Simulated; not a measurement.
# SbSe4Na3, PBE: a self-consistent calculation at fixed positions

Program: an electronic-structure code (development build), plane waves with its own PAW datasets. The cell is strained, with displaced atoms. It was generated, and needn't be a real material.

## Input

Lengths are in Å, energies in eV and positions fractional. Keys for the starting density, mixing and convergence are left out.

```yaml
crystal:
  lattice:
    - [-3.683951, 3.711871, 3.738087]
    - [3.778865, -3.712049, 3.83318]
    - [3.756076, 3.784174, -3.738266]
  atoms:
    - { symbol: Sb, position: [0.005833, 0.993744, 0.005444] }
    - { symbol: Se, position: [0.36924, 0.373274, 0.373447] }
    - { symbol: Se, position: [0.617658, 0.007548, 0.004999] }
    - { symbol: Se, position: [0.998776, 0.994109, 0.617071] }
    - { symbol: Se, position: [0.00045, 0.615973, 0.996436] }
    - { symbol: Na, position: [0.00029, 0.505779, 0.513812] }
    - { symbol: Na, position: [0.504224, 0.001996, 0.500819] }
    - { symbol: Na, position: [0.496374, 0.50444, 0.99783] }
kpoints:
  mp_grid: { grid: [4, 4, 4], shift: [0.0, 0.5, 0.5] }
magnetization:
  spin_polarized: false
scf:
  occupations: { method: methfessel_paxton, width: 0.0126 }
  lower_state_search: "off"
hamiltonian:
  pseudopotentials: { kind: paw }
  xc: pbe
basis:
  ecutwfc: 420
```

## Result

- Free energy: -32825.7887 eV per cell, -4103.2236 eV per atom (its zero depends on the PAW datasets)
- Energy extrapolated to zero smearing: -32825.7887 eV per cell
- Valence electrons: 106
- k-points at the start of the run: 32
- Spin: not polarised

Electrons near each atom are the smooth valence density's integral over a sphere (radii in Å: Sb 1.40, Se 1.40, Na 1.40). The spheres may overlap, only waves up to 11 Å⁻¹ are summed, and the values aren't ionic charges.

| Atom | Electrons |
|---|---|
| Sb 1 | 13.24 |
| Se 2 | 15.02 |
| Se 3 | 14.98 |
| Se 4 | 14.99 |
| Se 5 | 15.03 |
| Na 6 | 8.21 |
| Na 7 | 8.21 |
| Na 8 | 8.20 |

Long-wave Fourier components of the smooth valence density, as the integral over the cell of the density times exp(-iG·r), in electrons:

| h k l | d, Å | Re | Im |
|---|---|---|---|
| 0 1 0 | 5.407 | 12.1 | 0.05 |
| 0 0 1 | 5.365 | 12.1 | -0.30 |
| 0 1 -1 | 5.327 | 12.0 | 1.24 |
| 1 0 0 | 5.325 | 12.4 | -1.17 |
| 1 0 -1 | 5.273 | 11.3 | -1.29 |
| 1 -1 0 | 5.263 | 10.9 | -1.09 |
| 1 1 -1 | 3.785 | -3.44 | -0.48 |
| 1 -1 -1 | 3.766 | -5.76 | 0.83 |
| 1 -1 1 | 3.748 | -3.94 | -1.86 |
| 0 1 1 | 3.121 | -3.96 | 24.4 |
| 1 1 0 | 3.119 | -3.31 | 27.7 |
| 1 0 1 | 3.100 | -3.44 | 26.2 |
| 0 2 -1 | 3.099 | -1.18 | -27.4 |
| 1 -2 0 | 3.081 | -2.31 | 23.8 |

This state isn't known to be the ground state.
